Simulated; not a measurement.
# CoY3O, r2SCAN: a self-consistent calculation at fixed positions

Program: an electronic-structure code (development build), plane waves with its own PAW datasets. The cell is a known structure type with other elements put in, at an estimated volume. It was generated, and needn't be a real material.

## Input

Lengths are in Å, energies in eV and positions fractional. Keys for the starting density, mixing and convergence are left out.

```yaml
crystal:
  lattice:
    - [4.65438023, 0.0, 0.0]
    - [0.0, 4.65438023, 0.0]
    - [0.0, 0.0, 4.65438023]
  atoms:
    - { symbol: Co, position: [0.5, 0.5, 0.5] }
    - { symbol: "Y", position: [0.5, 0.0, 0.0] }
    - { symbol: "Y", position: [0.0, 0.5, 0.0] }
    - { symbol: "Y", position: [0.0, 0.0, 0.5] }
    - { symbol: O, position: [0.0, 0.0, 0.0] }
kpoints:
  mp_grid: { grid: [4, 4, 4], shift: [0.0, 0.0, 0.0] }
magnetization:
  spin_polarized: false
scf:
  occupations: { method: fermi_dirac }
  lower_state_search: "off"
hamiltonian:
  pseudopotentials: { kind: paw }
  xc: r2scan
basis:
  ecutwfc: 500
```

## Result

- Free energy: -17281.9075 eV per cell, -3456.3815 eV per atom (its zero depends on the PAW datasets)
- Energy extrapolated to zero smearing: -17281.8283 eV per cell
- Valence electrons: 56
- k-points at the start of the run: 10
- Spin: not polarised

Electrons near each atom are the smooth valence density's integral over a sphere (radii in Å: Co 1.39, Y 1.40, O 0.95). The spheres may overlap, only waves up to 11 Å⁻¹ are summed, and the values aren't ionic charges.

| Atom | Electrons |
|---|---|
| Co 1 | 16.26 |
| Y 2 | 8.96 |
| Y 3 | 8.96 |
| Y 4 | 8.96 |
| O 5 | 5.82 |

Long-wave Fourier components of the smooth valence density, as its integral over the cell times exp(-iG·r), in electrons:

| h k l | d, Å | Re | Im |
|---|---|---|---|
| 0 0 1 | 4.654 | -2.06 | 0.00 |
| 0 1 0 | 4.654 | -2.06 | 0.00 |
| 1 0 0 | 4.654 | -2.06 | 0.00 |
| 0 1 1 | 3.291 | 12.1 | 0.00 |
| 0 1 -1 | 3.291 | 12.1 | 0.00 |
| 1 0 1 | 3.291 | 12.1 | 0.00 |
| 1 0 -1 | 3.291 | 12.1 | 0.00 |
| 1 1 0 | 3.291 | 12.1 | 0.00 |
| 1 -1 0 | 3.291 | 12.1 | 0.00 |
| 1 1 1 | 2.687 | -21.3 | 0.00 |
| 1 1 -1 | 2.687 | -21.3 | 0.00 |
| 1 -1 1 | 2.687 | -21.3 | 0.00 |
| 1 -1 -1 | 2.687 | -21.3 | 0.00 |
| 0 0 2 | 2.327 | 25.6 | 0.00 |

This state isn't known to be the ground state.
